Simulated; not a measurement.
# Ru2TbSi2, r2SCAN +U: a self-consistent calculation at fixed positions

Program: an electronic-structure code (development build), plane waves with its own PAW datasets. The cell is strained, with displaced atoms. It was generated, and needn't be a real material.

## Input

Lengths are in Å, energies in eV and positions fractional. Keys for the starting density, mixing and convergence are left out.

```yaml
crystal:
  lattice:
    - [-0.027352, 3.889454, 0.020759]
    - [4.062748, -0.027352, 0.024653]
    - [1.989271, 1.907114, -4.867624]
  atoms:
    - { symbol: Ru, position: [0.825454, 0.25582, 0.444964] }
    - { symbol: Ru, position: [0.28234, 0.661698, 0.551626] }
    - { symbol: Tb, position: [0.972036, 0.975588, 0.98013] }
    - { symbol: Si, position: [0.349634, 0.379506, 0.229348] }
    - { symbol: Si, position: [0.616705, 0.618194, 0.764488] }
kpoints:
  mp_grid: { grid: [5, 5, 4], shift: [0.0, 0.0, 0.0] }
magnetization:
  spin_polarized: true
scf:
  occupations: { method: fermi_dirac }
hamiltonian:
  pseudopotentials: { kind: paw }
  xc: r2scan
  hubbard:
    projectors: all-electron-ortho-atomic
    sites: [{ species: Tb, l: f, u_eff: 5.09 }]
basis:
  ecutwfc: 500
```

## Result

- Free energy: -23017.2554 eV per cell, -4603.4511 eV per atom (its zero depends on the PAW datasets)
- Energy extrapolated to zero smearing: -23017.2088 eV per cell
- Valence electrons: 59
- k-points at the start of the run: 51
- Spin: collinear
- Total spin moment of the cell: about 6.2 μB

Electrons near each atom are the smooth valence density's integral over a sphere (radii in Å: Ru 1.40, Tb 1.40, Si 1.40). The spheres may overlap, only waves up to 11 Å⁻¹ are summed, and the values aren't ionic charges. The spin moments are the program's own, from other spheres that don't overlap.

| Atom | Electrons | Spin moment, μB |
|---|---|---|
| Ru 1 | 15.76 | -0.01 |
| Ru 2 | 15.74 | -0.01 |
| Tb 3 | 16.84 | 6.09 |
| Si 4 | 4.81 | 0.00 |
| Si 5 | 4.62 | 0.00 |

Eigenvalues of the Hubbard occupation matrices (spin up; spin down):

- Tb 3 4f: 1.00 1.00 1.00 1.00 1.00 1.00 1.00; 0.00 0.00 0.00 0.01 0.01 0.01 0.99

Long-wave Fourier components of the smooth valence density, as its integral over the cell times exp(-iG·r), in electrons:

| h k l | d, Å | Re | Im |
|---|---|---|---|
| 0 0 1 | 4.890 | -9.17 | 1.65 |
| 0 1 0 | 3.768 | 3.99 | 0.30 |
| 0 1 1 | 3.736 | 9.16 | 3.36 |
| 1 0 0 | 3.627 | 13.6 | 1.02 |
| 1 0 1 | 3.601 | 14.0 | 2.06 |
| 1 -1 0 | 2.829 | -2.14 | 10.8 |
| 1 1 1 | 2.790 | -6.54 | 6.31 |
| 0 1 -1 | 2.558 | 20.2 | 2.71 |
| 0 1 2 | 2.528 | 15.5 | 5.56 |
| 1 0 -1 | 2.511 | 3.69 | 3.18 |
| 1 0 2 | 2.486 | 1.66 | 6.72 |
| 1 -1 1 | 2.450 | 21.0 | -6.20 |
| 1 -1 -1 | 2.448 | 22.0 | -9.79 |
| 0 0 2 | 2.445 | 20.2 | 2.59 |

This state isn't known to be the ground state. An open f shell has many self-consistent states, and a run often ends in a higher one.
